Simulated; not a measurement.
# TmB2Co3, PBE: a self-consistent calculation at fixed positions

Program: an electronic-structure code (development build), plane waves with its own PAW datasets. The cell matches entry 1510625 of the Crystallography Open Database, at 1.003 times its volume per atom.

## Input

Lengths are in Å, energies in eV and positions fractional. Keys for the starting density, mixing and convergence are left out.

```yaml
crystal:
  lattice:
    - [2.498075, 4.32679, 0.0]
    - [-2.498075, 4.32679, 0.0]
    - [0.0, 0.0, 3.022115]
  atoms:
    - { symbol: Tm, position: [0.0, 0.0, 0.0] }
    - { symbol: B, position: [0.3333, 0.3334, 0.0] }
    - { symbol: B, position: [0.6666, 0.6667, 0.0] }
    - { symbol: Co, position: [0.5, 0.5, 0.5] }
    - { symbol: Co, position: [0.5, 0.0, 0.5] }
    - { symbol: Co, position: [0.0, 0.5, 0.5] }
kpoints:
  mp_grid: { grid: [4, 4, 6], shift: [0.0, 0.0, 0.0] }
magnetization:
  spin_polarized: false
scf:
  occupations: { method: fermi_dirac }
  lower_state_search: "off"
hamiltonian:
  pseudopotentials: { kind: paw }
  xc: pbe
basis:
  ecutwfc: 420
```

## Result

- Free energy: -28604.1687 eV per cell, -4767.3614 eV per atom (its zero depends on the PAW datasets)
- Energy extrapolated to zero smearing: -28603.9137 eV per cell
- Valence electrons: 80
- k-points at the start of the run: 28
- Spin: not polarised

Electrons near each atom are the smooth valence density's integral over a sphere (radii in Å: Tm 1.40, B 1.15, Co 1.39). The spheres may overlap, only waves up to 11 Å⁻¹ are summed, and the values aren't ionic charges.

| Atom | Electrons |
|---|---|
| Tm 1 | 20.94 |
| B 2 | 3.03 |
| B 3 | 3.03 |
| Co 4 | 17.32 |
| Co 5 | 17.32 |
| Co 6 | 17.32 |

Long-wave Fourier components of the smooth valence density, as its integral over the cell times exp(-iG·r), in electrons:

| h k l | d, Å | Re | Im |
|---|---|---|---|
| 0 1 0 | 4.327 | 2.07 | 0.00 |
| 1 0 0 | 4.327 | 2.07 | 0.00 |
| 1 1 0 | 4.327 | 2.07 | 0.00 |
| 0 0 1 | 3.022 | -19.4 | 0.00 |
| 1 -1 0 | 2.498 | 4.46 | 0.00 |
| 1 2 0 | 2.498 | 4.46 | 0.00 |
| 2 1 0 | 2.498 | 4.46 | 0.00 |
| 0 1 1 | 2.478 | 24.2 | 0.00 |
| 0 1 -1 | 2.478 | 24.2 | 0.00 |
| 1 0 1 | 2.478 | 24.2 | 0.00 |
| 1 0 -1 | 2.478 | 24.2 | 0.00 |
| 1 1 1 | 2.478 | 24.2 | 0.00 |
| 1 1 -1 | 2.478 | 24.2 | 0.00 |
| 0 2 0 | 2.163 | 42.3 | 0.00 |

This state isn't known to be the ground state.
